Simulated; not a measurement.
# Br6B2, a composed functional: a self-consistent calculation at fixed positions

Program: an electronic-structure code (development build), plane waves with its own PAW datasets. The cell is disordered. It was generated, and needn't be a real material.

## Input

Lengths are in Å, energies in eV and positions fractional. Keys for the starting density, mixing and convergence are left out.

```yaml
crystal:
  lattice:
    - [6.420199, -0.514604, -0.187254]
    - [1.296707, 6.984696, 0.52965]
    - [0.37855, -0.389211, 5.388179]
  atoms:
    - { symbol: Br, position: [0.421418, 0.419311, 0.138417] }
    - { symbol: Br, position: [0.081283, 0.871558, 0.764326] }
    - { symbol: Br, position: [0.682493, 0.634833, 0.55752] }
    - { symbol: Br, position: [0.518535, 0.858162, 0.062129] }
    - { symbol: Br, position: [0.58915, 0.140117, 0.588414] }
    - { symbol: Br, position: [0.140277, 0.416676, 0.658253] }
    - { symbol: B, position: [0.81125, 0.160035, 0.064799] }
    - { symbol: B, position: [0.16929, 0.099286, 0.305334] }
kpoints:
  mp_grid: { grid: [3, 3, 4], shift: [0.0, 0.0, 0.5] }
magnetization:
  spin_polarized: false
scf:
  occupations: { method: fermi_dirac }
  lower_state_search: "off"
hamiltonian:
  pseudopotentials: { kind: paw }
  xc:
    exchange: { pbe: { weight: 1.0, kappa: 1.294, mu: 0.2778 } }
    correlation: pbe
basis:
  ecutwfc: 420
```

## Result

- Free energy: -17233.9655 eV per cell, -2154.2457 eV per atom (its zero depends on the PAW datasets)
- Energy extrapolated to zero smearing: -17233.7814 eV per cell
- Valence electrons: 48
- k-points at the start of the run: 18
- Spin: not polarised

Electrons near each atom are the smooth valence density's integral over a sphere (radii in Å: Br 1.40, B 1.15). The spheres may overlap, only waves up to 11 Å⁻¹ are summed, and the values aren't ionic charges.

| Atom | Electrons |
|---|---|
| Br 1 | 5.82 |
| Br 2 | 5.85 |
| Br 3 | 5.78 |
| Br 4 | 5.80 |
| Br 5 | 5.84 |
| Br 6 | 5.80 |
| B 7 | 1.81 |
| B 8 | 1.81 |

Long-wave Fourier components of the smooth valence density, as its integral over the cell times exp(-iG·r), in electrons:

| h k l | d, Å | Re | Im |
|---|---|---|---|
| 0 1 0 | 7.087 | 0.64 | -0.54 |
| 1 0 0 | 6.404 | -7.25 | -0.88 |
| 0 0 1 | 5.409 | -2.35 | 5.52 |
| 1 1 0 | 5.008 | -1.71 | 2.75 |
| 1 -1 0 | 4.531 | 3.23 | 1.80 |
| 0 1 1 | 4.324 | 0.60 | 2.63 |
| 0 1 -1 | 4.276 | 5.78 | 1.56 |
| 1 0 1 | 4.227 | -2.37 | 4.17 |
| 1 0 -1 | 4.043 | -2.60 | -9.75 |
| 1 1 1 | 3.757 | 1.59 | -1.35 |
| 1 1 -1 | 3.598 | 6.96 | 0.77 |
| 0 2 0 | 3.543 | 1.51 | 3.60 |
| 1 -1 1 | 3.516 | 2.00 | 0.63 |
| 1 -1 -1 | 3.432 | -2.90 | 6.49 |

This state isn't known to be the ground state.
